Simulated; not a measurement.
# CeSn2Ir2, PBE: a self-consistent calculation at fixed positions

Program: an electronic-structure code (development build), plane waves with its own PAW datasets. The cell is a known structure type with other elements put in, then strained and with its atoms displaced. It was generated, and needn't be a real material.

## Input

Lengths are in Å, energies in eV and positions fractional. Keys for the starting density, mixing and convergence are left out.

```yaml
crystal:
  lattice:
    - [0.045877, 4.286392, -0.012332]
    - [4.361006, 0.045877, -0.063335]
    - [2.282013, 2.181434, -5.544006]
  atoms:
    - { symbol: Ce, position: [0.007507, 0.004113, 0.998642] }
    - { symbol: Sn, position: [0.371263, 0.381858, 0.252745] }
    - { symbol: Sn, position: [0.632242, 0.629189, 0.751531] }
    - { symbol: Ir, position: [0.744978, 0.246651, 0.500636] }
    - { symbol: Ir, position: [0.243798, 0.742536, 0.506361] }
kpoints:
  mp_grid: { grid: [5, 5, 3], shift: [0.0, 0.5, 0.0] }
magnetization:
  spin_polarized: false
scf:
  occupations: { method: fermi_dirac }
  lower_state_search: "off"
hamiltonian:
  pseudopotentials: { kind: paw }
  xc: pbe
basis:
  ecutwfc: 420
```

## Result

- Free energy: -42496.3347 eV per cell, -8499.2669 eV per atom (its zero depends on the PAW datasets)
- Energy extrapolated to zero smearing: -42496.2027 eV per cell
- Valence electrons: 74
- k-points at the start of the run: 38
- Spin: not polarised

Electrons near each atom are the smooth valence density's integral over a sphere (radii in Å: Ce 1.40, Sn 1.40, Ir 1.40). The spheres may overlap, only waves up to 11 Å⁻¹ are summed, and the values aren't ionic charges.

| Atom | Electrons |
|---|---|
| Ce 1 | 9.29 |
| Sn 2 | 12.75 |
| Sn 3 | 12.78 |
| Ir 4 | 16.11 |
| Ir 5 | 16.11 |

Long-wave Fourier components of the smooth valence density, as its integral over the cell times exp(-iG·r), in electrons:

| h k l | d, Å | Re | Im |
|---|---|---|---|
| 0 0 1 | 5.504 | -20.2 | 0.71 |
| 0 1 1 | 4.093 | -7.42 | 0.56 |
| 0 1 0 | 4.014 | -7.90 | 0.31 |
| 1 0 1 | 4.001 | -7.53 | 0.10 |
| 1 0 0 | 3.987 | -6.86 | -0.17 |
| 1 1 1 | 3.089 | 0.87 | -2.29 |
| 1 -1 0 | 3.024 | 0.82 | 0.27 |
| 0 1 2 | 2.848 | 15.7 | -0.73 |
| 1 0 2 | 2.795 | 13.9 | -0.52 |
| 1 0 -1 | 2.780 | 14.7 | -0.22 |
| 0 1 -1 | 2.768 | 15.1 | -0.33 |
| 0 0 2 | 2.752 | 6.69 | -0.32 |
| 1 1 2 | 2.722 | 22.0 | 0.24 |
| 1 -1 -1 | 2.669 | 20.4 | 0.28 |

This state isn't known to be the ground state.
